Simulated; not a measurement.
# Hg2Cl8PdRb2, PBE: a self-consistent calculation at fixed positions

Program: an electronic-structure code (development build), plane waves with its own PAW datasets. The cell is strained, with displaced atoms. It was generated, and needn't be a real material.

## Input

Lengths are in Å, energies in eV and positions fractional. Keys for the starting density, mixing and convergence are left out.

```yaml
crystal:
  lattice:
    - [5.588357, 3.335169, 0.048345]
    - [5.638793, -3.419847, -0.065586]
    - [3.306125, -0.179274, -8.841821]
  atoms:
    - { symbol: Hg, position: [0.133731, 0.131181, 0.600003] }
    - { symbol: Hg, position: [0.869162, 0.879537, 0.399572] }
    - { symbol: Cl, position: [0.909796, 0.922781, 0.691452] }
    - { symbol: Cl, position: [0.087192, 0.087572, 0.306308] }
    - { symbol: Cl, position: [0.895423, 0.367436, 0.866129] }
    - { symbol: Cl, position: [0.63525, 0.107688, 0.139401] }
    - { symbol: Cl, position: [0.11442, 0.627455, 0.140702] }
    - { symbol: Cl, position: [0.371152, 0.881539, 0.854385] }
    - { symbol: Pd, position: [0.997469, 0.00571, 0.992298] }
    - { symbol: Rb, position: [0.377026, 0.37303, 0.843084] }
    - { symbol: Rb, position: [0.628934, 0.621306, 0.165039] }
    - { symbol: Cl, position: [0.342667, 0.35118, 0.491969] }
    - { symbol: Cl, position: [0.638633, 0.660159, 0.512372] }
kpoints:
  mp_grid: { grid: [3, 3, 2], shift: [0.0, 0.5, 0.0] }
magnetization:
  spin_polarized: false
scf:
  occupations: { method: fermi_dirac }
  lower_state_search: "off"
hamiltonian:
  pseudopotentials: { kind: paw }
  xc: pbe
basis:
  ecutwfc: 420
```

## Result

- Free energy: -49783.0579 eV per cell, -3829.4660 eV per atom (its zero depends on the PAW datasets)
- Energy extrapolated to zero smearing: -49783.0579 eV per cell
- Valence electrons: 132
- k-points at the start of the run: 10
- Spin: not polarised

Electrons near each atom are the smooth valence density's integral over a sphere (radii in Å: Hg 1.40, Cl 1.28, Pd 1.40, Rb 1.40). The spheres may overlap, only waves up to 11 Å⁻¹ are summed, and the values aren't ionic charges.

| Atom | Electrons |
|---|---|
| Hg 1 | 18.68 |
| Hg 2 | 18.62 |
| Cl 3 | 6.27 |
| Cl 4 | 6.29 |
| Cl 5 | 6.35 |
| Cl 6 | 6.28 |
| Cl 7 | 6.26 |
| Cl 8 | 6.27 |
| Pd 9 | 17.59 |
| Rb 10 | 7.47 |
| Rb 11 | 7.47 |
| Cl 12 | 6.27 |
| Cl 13 | 6.21 |

Long-wave Fourier components of the smooth valence density, as its integral over the cell times exp(-iG·r), in electrons:

| h k l | d, Å | Re | Im |
|---|---|---|---|
| 0 0 1 | 8.833 | -5.75 | 0.68 |
| 0 1 0 | 5.686 | 34.3 | -1.46 |
| 1 0 0 | 5.675 | 33.2 | -0.21 |
| 1 1 1 | 5.432 | 35.3 | 0.10 |
| 0 1 1 | 5.343 | 11.2 | 0.25 |
| 1 1 0 | 5.255 | 14.2 | -0.44 |
| 1 0 1 | 5.168 | 13.8 | 0.96 |
| 1 0 -1 | 4.459 | -19.7 | 0.57 |
| 0 0 2 | 4.416 | 17.4 | 1.26 |
| 0 1 -1 | 4.365 | -20.5 | -1.09 |
| 1 1 2 | 4.181 | -8.54 | 2.74 |
| 1 1 -1 | 3.947 | 0.37 | -0.07 |
| 0 1 2 | 3.930 | 3.30 | 0.49 |
| 1 0 2 | 3.794 | 3.03 | 1.35 |

This state isn't known to be the ground state.
